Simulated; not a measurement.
# K5Sr2Sb4O2, a composed functional: a self-consistent calculation at fixed positions

Program: an electronic-structure code (development build), plane waves with its own PAW datasets. The cell is a known structure type with other elements put in, at an estimated volume. It was generated, and needn't be a real material.

## Input

Lengths are in Å, energies in eV and positions fractional. Keys for the starting density, mixing and convergence are left out.

```yaml
crystal:
  lattice:
    - [0.0, 4.926124, 0.0]
    - [8.620393, -2.463062, 0.0]
    - [-0.345016, 2.463062, -9.012651]
  atoms:
    - { symbol: K, position: [0.02659, 0.3501, 0.29692] }
    - { symbol: K, position: [0.97341, 0.6499, 0.70308] }
    - { symbol: K, position: [0.2997, 0.94944, 0.35004] }
    - { symbol: K, position: [0.7003, 0.05056, 0.64996] }
    - { symbol: K, position: [0.0, 0.0, 0.0] }
    - { symbol: Sr, position: [0.26114, 0.39981, 0.87753] }
    - { symbol: Sr, position: [0.73886, 0.60019, 0.12247] }
    - { symbol: Sb, position: [0.36548, 0.72058, 0.98962] }
    - { symbol: Sb, position: [0.63452, 0.27942, 0.01038] }
    - { symbol: Sb, position: [0.39272, 0.35212, 0.56668] }
    - { symbol: Sb, position: [0.60728, 0.64788, 0.43332] }
    - { symbol: O, position: [0.1297, 0.9462, 0.6868] }
    - { symbol: O, position: [0.8703, 0.0538, 0.3132] }
kpoints:
  mp_grid: { grid: [4, 2, 2], shift: [0.5, 0.5, 0.0] }
magnetization:
  spin_polarized: false
scf:
  occupations: { method: fermi_dirac, width: 0.0552 }
  lower_state_search: "off"
hamiltonian:
  pseudopotentials: { kind: paw }
  xc: { exchange: rpbe, correlation: vwn5 }
basis:
  ecutwfc: 420
```

## Result

- Free energy: -42363.6865 eV per cell, -3258.7451 eV per atom (its zero depends on the PAW datasets)
- Energy extrapolated to zero smearing: -42363.5996 eV per cell
- Valence electrons: 137
- k-points at the start of the run: 8
- Spin: not polarised

Electrons near each atom are the smooth valence density's integral over a sphere (radii in Å: K 1.40, Sr 1.40, Sb 1.40, O 0.95). The spheres may overlap, only waves up to 11 Å⁻¹ are summed, and the values aren't ionic charges.

| Atom | Electrons |
|---|---|
| K 1 | 7.90 |
| K 2 | 7.90 |
| K 3 | 7.87 |
| K 4 | 7.87 |
| K 5 | 7.89 |
| Sr 6 | 8.31 |
| Sr 7 | 8.31 |
| Sb 8 | 13.36 |
| Sb 9 | 13.36 |
| Sb 10 | 13.15 |
| Sb 11 | 13.15 |
| O 12 | 5.46 |
| O 13 | 5.46 |

Long-wave Fourier components of the smooth valence density, as its integral over the cell times exp(-iG·r), in electrons:

| h k l | d, Å | Re | Im |
|---|---|---|---|
| 0 0 1 | 9.013 | 4.50 | 0.00 |
| 0 1 0 | 8.614 | -10.6 | 0.00 |
| 0 1 -1 | 6.350 | -4.38 | 0.00 |
| 0 1 1 | 6.112 | -0.67 | 0.00 |
| 1 0 0 | 4.593 | -11.4 | 0.00 |
| 1 -1 1 | 4.593 | -11.4 | 0.00 |
| 1 0 1 | 4.569 | 14.1 | 0.00 |
| 1 -1 0 | 4.569 | 14.1 | 0.00 |
| 0 0 2 | 4.506 | 23.0 | 0.00 |
| 0 2 0 | 4.307 | -2.12 | 0.00 |
| 0 1 -2 | 4.057 | -7.49 | 0.00 |
| 0 2 -1 | 3.945 | -8.92 | 0.00 |
| 0 1 2 | 3.932 | -15.6 | 0.00 |
| 0 2 1 | 3.829 | -18.5 | 0.00 |

This state isn't known to be the ground state.
